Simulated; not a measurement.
# Au4P6, a composed functional: a self-consistent calculation at fixed positions

Program: an electronic-structure code (development build), plane waves with its own PAW datasets. The cell is a slab in vacuum. It was generated, and needn't be a real material.

## Input

Lengths are in Å, energies in eV and positions fractional. Keys for the starting density, mixing and convergence are left out.

```yaml
crystal:
  lattice:
    - [7.727263, 0.0, 0.0]
    - [0.524602, 4.62975, 0.0]
    - [0.0, 0.0, 21.38194663]
  atoms:
    - { symbol: Au, position: [0.908381, 0.23024, 0.49040621] }
    - { symbol: Au, position: [0.272819, 0.073717, 0.4439614] }
    - { symbol: Au, position: [0.717156, 0.856433, 0.5821679] }
    - { symbol: Au, position: [0.613454, 0.621619, 0.45991143] }
    - { symbol: P, position: [0.014287, 0.576826, 0.39753163] }
    - { symbol: P, position: [0.179157, 0.691703, 0.53649781] }
    - { symbol: P, position: [0.476451, 0.143201, 0.60246838] }
    - { symbol: P, position: [0.380759, 0.371153, 0.51058234] }
    - { symbol: P, position: [0.973089, 0.484879, 0.56347835] }
    - { symbol: P, position: [0.805172, 0.900863, 0.41768932] }
kpoints:
  mp_grid: { grid: [3, 4, 1], shift: [0.0, 0.5, 0.0] }
magnetization:
  spin_polarized: false
scf:
  occupations: { method: fermi_dirac }
  lower_state_search: "off"
hamiltonian:
  pseudopotentials: { kind: paw }
  xc: { exchange: r2scan, correlation: pbe }
efield:
  axis: 3
  dipole_correction: true
basis:
  ecutwfc: 500
```

## Result

- Free energy: -57195.3067 eV per cell, -5719.5307 eV per atom (its zero depends on the PAW datasets)
- Energy extrapolated to zero smearing: -57195.2268 eV per cell
- Valence electrons: 106
- k-points at the start of the run: 6
- Spin: not polarised

Electrons near each atom are the smooth valence density's integral over a sphere (radii in Å: Au 1.40, P 1.39). The spheres may overlap, only waves up to 11 Å⁻¹ are summed, and the values aren't ionic charges.

| Atom | Electrons |
|---|---|
| Au 1 | 18.20 |
| Au 2 | 17.85 |
| Au 3 | 17.95 |
| Au 4 | 17.94 |
| P 5 | 4.28 |
| P 6 | 4.82 |
| P 7 | 4.45 |
| P 8 | 5.05 |
| P 9 | 5.34 |
| P 10 | 4.86 |

Long-wave Fourier components of the smooth valence density, as the integral over the cell of the density times exp(-iG·r), in electrons:

| h k l | d, Å | Re | Im |
|---|---|---|---|
| 0 0 1 | 21.382 | -97.2 | -2.08 |
| 0 0 2 | 10.691 | 74.0 | 5.12 |
| 1 0 0 | 7.678 | -0.29 | 17.8 |
| 1 0 1 | 7.226 | -8.06 | -18.2 |
| 1 0 -1 | 7.226 | 7.83 | -13.5 |
| 0 0 3 | 7.127 | -44.3 | -9.53 |
| 1 0 2 | 6.236 | 14.8 | 13.1 |
| 1 0 -2 | 6.236 | -12.3 | 8.40 |
| 0 0 4 | 5.346 | 17.0 | 14.9 |
| 1 0 3 | 5.224 | -18.3 | -3.87 |
| 1 0 -3 | 5.224 | 12.1 | -5.13 |
| 0 1 0 | 4.630 | 9.21 | 1.87 |
| 0 1 1 | 4.525 | -11.2 | 2.24 |
| 0 1 -1 | 4.525 | -3.97 | -2.88 |

This state isn't known to be the ground state.
